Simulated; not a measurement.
# O2Bi2F3Ca2, a composed functional: a self-consistent calculation at fixed positions

Program: an electronic-structure code (development build), plane waves with its own PAW datasets. The cell is a crystal's, with a point defect. It was generated, and needn't be a real material.

## Input

Lengths are in Å, energies in eV and positions fractional. Keys for the starting density, mixing and convergence are left out.

```yaml
crystal:
  lattice:
    - [2.74794, 2.734056, 0.033398]
    - [2.734754, -2.720871, 0.012893]
    - [-0.11737, -0.05199, -14.028419]
  atoms:
    - { symbol: O, position: [0.280129, 0.19672, 0.003875] }
    - { symbol: O, position: [0.740863, 0.771125, 0.9954] }
    - { symbol: Bi, position: [0.318537, 0.721446, 0.904187] }
    - { symbol: Bi, position: [0.754656, 0.232494, 0.100512] }
    - { symbol: F, position: [0.239616, 0.221794, 0.48686] }
    - { symbol: F, position: [0.772292, 0.755205, 0.495023] }
    - { symbol: Ca, position: [0.275636, 0.751282, 0.597041] }
    - { symbol: Ca, position: [0.729294, 0.265161, 0.401358] }
    - { symbol: F, position: [0.221929, 0.635926, 0.246105] }
kpoints:
  mp_grid: { grid: [5, 5, 2], shift: [0.5, 0.0, 0.5] }
magnetization:
  spin_polarized: false
scf:
  occupations: { method: fermi_dirac }
  lower_state_search: "off"
hamiltonian:
  pseudopotentials: { kind: paw }
  xc: { exchange: { slater: 0.77, rpw86: 0.23 }, correlation: lda }
basis:
  ecutwfc: 420
```

## Result

- Free energy: -31511.2095 eV per cell, -3501.2455 eV per atom (its zero depends on the PAW datasets)
- Energy extrapolated to zero smearing: -31511.1431 eV per cell
- Valence electrons: 83
- k-points at the start of the run: 25
- Spin: not polarised

Electrons near each atom are the smooth valence density's integral over a sphere (radii in Å: O 0.95, Bi 1.40, F 0.96, Ca 1.40). The spheres may overlap, only waves up to 11 Å⁻¹ are summed, and the values aren't ionic charges.

| Atom | Electrons |
|---|---|
| O 1 | 5.58 |
| O 2 | 5.63 |
| Bi 3 | 12.75 |
| Bi 4 | 12.60 |
| F 5 | 6.71 |
| F 6 | 6.71 |
| Ca 7 | 8.35 |
| Ca 8 | 8.40 |
| F 9 | 6.56 |

Long-wave Fourier components of the smooth valence density, as its integral over the cell times exp(-iG·r), in electrons:

| h k l | d, Å | Re | Im |
|---|---|---|---|
| 0 0 1 | 14.027 | 6.15 | -8.11 |
| 0 0 2 | 7.013 | 32.2 | 0.98 |
| 0 0 3 | 4.676 | -4.51 | 4.76 |
| 1 0 0 | 3.876 | -4.59 | -5.10 |
| 0 1 0 | 3.858 | -1.71 | 4.89 |
| 1 0 -1 | 3.752 | -15.2 | 4.16 |
| 0 1 -1 | 3.726 | 15.0 | -2.42 |
| 1 0 1 | 3.720 | 7.33 | -3.13 |
| 0 1 1 | 3.713 | -13.3 | 3.05 |
| 0 0 4 | 3.507 | 3.37 | 4.01 |
| 1 0 -2 | 3.417 | -7.26 | 8.99 |
| 0 1 -2 | 3.389 | 11.5 | -0.78 |
| 0 1 2 | 3.371 | 2.12 | -6.12 |
| 1 0 2 | 3.368 | 1.56 | 2.18 |

This state isn't known to be the ground state.
